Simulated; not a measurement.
# Sr2TaO6, r2SCAN with spin-orbit coupling: a self-consistent calculation at fixed positions

Program: an electronic-structure code (development build), plane waves with its own PAW datasets. The cell is a crystal's, with a point defect. It was generated, and needn't be a real material.

## Input

Lengths are in Å, energies in eV and positions fractional. Keys for the starting density, mixing and convergence are left out.

```yaml
crystal:
  lattice:
    - [-2.833651, 2.847251, 4.101865]
    - [2.687498, -2.678222, 3.887343]
    - [2.8666, 2.711174, -3.982117]
  atoms:
    - { symbol: Sr, position: [0.279368, 0.76995, 0.521402] }
    - { symbol: Sr, position: [0.78693, 0.247361, 0.504336] }
    - { symbol: Ta, position: [0.474218, 0.460854, 0.955196] }
    - { symbol: O, position: [0.24235, 0.21734, 0.989525] }
    - { symbol: O, position: [0.772827, 0.734462, 0.970647] }
    - { symbol: O, position: [0.152413, 0.205751, 0.445498] }
    - { symbol: O, position: [0.260766, 0.783411, 0.003349] }
    - { symbol: O, position: [0.805373, 0.813827, 0.557214] }
    - { symbol: O, position: [0.76817, 0.186037, 0.020317] }
kpoints:
  mp_grid: { grid: [4, 4, 5], shift: [0.0, 0.5, 0.5] }
magnetization:
  noncollinear: true
  spin_orbit: true
scf:
  occupations: { method: fermi_dirac, width: 0.0363 }
hamiltonian:
  pseudopotentials: { kind: paw_fr }
  xc: r2scan
basis:
  ecutwfc: 500
```

## Result

- Free energy: -20432.7495 eV per cell, -2270.3055 eV per atom (its zero depends on the PAW datasets)
- Energy extrapolated to zero smearing: -20432.7214 eV per cell
- Valence electrons: 69
- k-points at the start of the run: 40
- Spin: spinor wavefunctions, with every site's spin moment under 0.01 μB

Electrons near each atom are the smooth valence density's integral over a sphere (radii in Å: Sr 1.40, Ta 1.40, O 0.95). The spheres may overlap, only waves up to 11 Å⁻¹ are summed, and the values aren't ionic charges.

| Atom | Electrons |
|---|---|
| Sr 1 | 8.04 |
| Sr 2 | 8.14 |
| Ta 3 | 11.19 |
| O 4 | 5.55 |
| O 5 | 5.47 |
| O 6 | 5.60 |
| O 7 | 5.51 |
| O 8 | 5.41 |
| O 9 | 5.46 |

Long-wave Fourier components of the smooth valence density, as its integral over the cell times exp(-iG·r), in electrons:

| h k l | d, Å | Re | Im |
|---|---|---|---|
| 1 0 0 | 4.654 | -2.52 | -1.04 |
| 1 0 -1 | 4.635 | -10.2 | 0.67 |
| 0 1 0 | 4.482 | -0.46 | -2.11 |
| 0 1 -1 | 4.470 | -4.19 | 1.07 |
| 1 1 -1 | 3.990 | 4.91 | 5.02 |
| 0 0 1 | 3.952 | 6.55 | 3.89 |
| 1 -1 0 | 3.901 | 6.73 | 2.89 |
| 2 0 -1 | 2.870 | 4.51 | 2.09 |
| 1 1 0 | 2.815 | 7.61 | -1.16 |
| 1 1 -2 | 2.801 | 5.67 | -0.14 |
| 1 -1 1 | 2.777 | 7.36 | -0.81 |
| 1 -1 -1 | 2.776 | 5.65 | -6.16 |
| 0 2 -1 | 2.715 | 7.00 | -3.11 |
| 2 1 -1 | 2.440 | -3.39 | 0.04 |

A later search on this cell and these settings reached a state 72 meV per atom lower, so the state above isn't the ground state.
